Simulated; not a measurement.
# La2BrP, PBE: a self-consistent calculation at fixed positions

Program: an electronic-structure code (development build), plane waves with its own PAW datasets. The cell is a known structure type with other elements put in, then strained and with its atoms displaced. It was generated, and needn't be a real material.

## Input

Lengths are in Å, energies in eV and positions fractional. Keys for the starting density, mixing and convergence are left out.

```yaml
crystal:
  lattice:
    - [2.233959, 3.886275, -0.003792]
    - [-2.228202, 3.882951, 0.009282]
    - [-0.023684, -2.584465, 7.448927]
  atoms:
    - { symbol: La, position: [0.199998, 0.332093, 0.72909] }
    - { symbol: La, position: [0.844029, 0.692769, 0.261241] }
    - { symbol: Br, position: [0.023826, 0.990663, 0.006432] }
    - { symbol: P, position: [0.511614, 0.418589, 0.520597] }
kpoints:
  mp_grid: { grid: [5, 5, 3], shift: [0.5, 0.5, 0.5] }
magnetization:
  spin_polarized: false
scf:
  occupations: { method: fermi_dirac }
  lower_state_search: "off"
hamiltonian:
  pseudopotentials: { kind: paw }
  xc: pbe
basis:
  ecutwfc: 420
```

## Result

- Free energy: -16044.1575 eV per cell, -4011.0394 eV per atom (its zero depends on the PAW datasets)
- Energy extrapolated to zero smearing: -16044.0985 eV per cell
- Valence electrons: 34
- k-points at the start of the run: 38
- Spin: not polarised

Electrons near each atom are the smooth valence density's integral over a sphere (radii in Å: La 1.40, Br 1.40, P 1.39). The spheres may overlap, only waves up to 11 Å⁻¹ are summed, and the values aren't ionic charges.

| Atom | Electrons |
|---|---|
| La 1 | 8.25 |
| La 2 | 8.17 |
| Br 3 | 6.13 |
| P 4 | 4.50 |

Long-wave Fourier components of the smooth valence density, as its integral over the cell times exp(-iG·r), in electrons:

| h k l | d, Å | Re | Im |
|---|---|---|---|
| 0 0 1 | 7.451 | -0.22 | 0.26 |
| 1 1 -1 | 3.826 | 2.61 | -1.97 |
| 0 1 0 | 3.814 | -3.25 | -0.81 |
| 1 0 0 | 3.812 | 6.04 | -1.10 |
| 0 0 2 | 3.725 | -4.11 | -1.70 |
| 1 1 0 | 3.671 | -4.22 | 3.12 |
| 1 0 -1 | 3.663 | -3.39 | 1.43 |
| 0 1 -1 | 3.648 | -3.14 | 2.98 |
| 0 1 1 | 3.188 | 13.4 | 0.42 |
| 1 1 -2 | 3.188 | 13.0 | -1.04 |
| 1 0 1 | 3.176 | 12.5 | -1.78 |
| 1 1 1 | 2.934 | 1.94 | -1.06 |
| 1 0 -2 | 2.933 | -0.83 | -0.18 |
| 0 1 -2 | 2.916 | 6.04 | -1.42 |

This state isn't known to be the ground state.
